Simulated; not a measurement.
# H2Sn2Ga2Ca2, PBE: a self-consistent calculation at fixed positions

Program: an electronic-structure code (development build), plane waves with its own PAW datasets. The cell is strained, with displaced atoms. It was generated, and needn't be a real material.

## Input

Lengths are in Å, energies in eV and positions fractional. Keys for the starting density, mixing and convergence are left out.

```yaml
crystal:
  lattice:
    - [2.212561, 3.800302, -5.029045]
    - [-2.226715, 3.833114, 0.018836]
    - [2.213101, 3.849893, 5.067193]
  atoms:
    - { symbol: H, position: [0.346277, 0.675239, 0.320275] }
    - { symbol: H, position: [0.855126, 0.66163, 0.818385] }
    - { symbol: Sn, position: [0.442145, 0.337836, 0.885568] }
    - { symbol: Sn, position: [0.935147, 0.336516, 0.391411] }
    - { symbol: Ga, position: [0.032034, 0.66093, 0.643838] }
    - { symbol: Ga, position: [0.527726, 0.663431, 0.145034] }
    - { symbol: Ca, position: [0.003539, 0.000314, 0.000601] }
    - { symbol: Ca, position: [0.50036, 0.993681, 0.500894] }
kpoints:
  mp_grid: { grid: [3, 5, 3], shift: [0.0, 0.0, 0.5] }
magnetization:
  spin_polarized: false
scf:
  occupations: { method: fermi_dirac }
  lower_state_search: "off"
hamiltonian:
  pseudopotentials: { kind: paw }
  xc: pbe
basis:
  ecutwfc: 420
```

## Result

- Free energy: -23282.8435 eV per cell, -2910.3554 eV per atom (its zero depends on the PAW datasets)
- Energy extrapolated to zero smearing: -23282.8385 eV per cell
- Valence electrons: 76
- k-points at the start of the run: 23
- Spin: not polarised

Electrons near each atom are the smooth valence density's integral over a sphere (radii in Å: H 0.66, Sn 1.40, Ga 1.40, Ca 1.40). The spheres may overlap, only waves up to 11 Å⁻¹ are summed, and the values aren't ionic charges.

| Atom | Electrons |
|---|---|
| H 1 | 0.63 |
| H 2 | 0.64 |
| Sn 3 | 12.35 |
| Sn 4 | 12.35 |
| Ga 5 | 12.13 |
| Ga 6 | 12.11 |
| Ca 7 | 8.35 |
| Ca 8 | 8.35 |

Long-wave Fourier components of the smooth valence density, as its integral over the cell times exp(-iG·r), in electrons:

| h k l | d, Å | Re | Im |
|---|---|---|---|
| 0 0 1 | 6.122 | -0.36 | 0.30 |
| 1 0 0 | 6.092 | -0.21 | -0.01 |
| 1 0 -1 | 5.048 | -21.2 | -8.23 |
| 0 1 1 | 4.072 | 0.52 | -0.40 |
| 1 1 0 | 4.046 | 0.64 | -0.50 |
| 0 1 0 | 3.847 | -8.59 | 2.23 |
| 1 0 1 | 3.835 | -6.14 | 1.92 |
| 1 1 1 | 3.829 | -8.33 | -1.92 |
| 1 0 -2 | 3.087 | 1.16 | 0.39 |
| 2 0 -1 | 3.076 | -0.16 | -0.84 |
| 1 -1 -1 | 3.067 | 11.1 | 0.52 |
| 0 1 2 | 3.065 | 40.8 | -6.50 |
| 0 0 2 | 3.061 | 8.68 | -0.44 |
| 1 1 -1 | 3.053 | 40.9 | 6.75 |

This state isn't known to be the ground state.
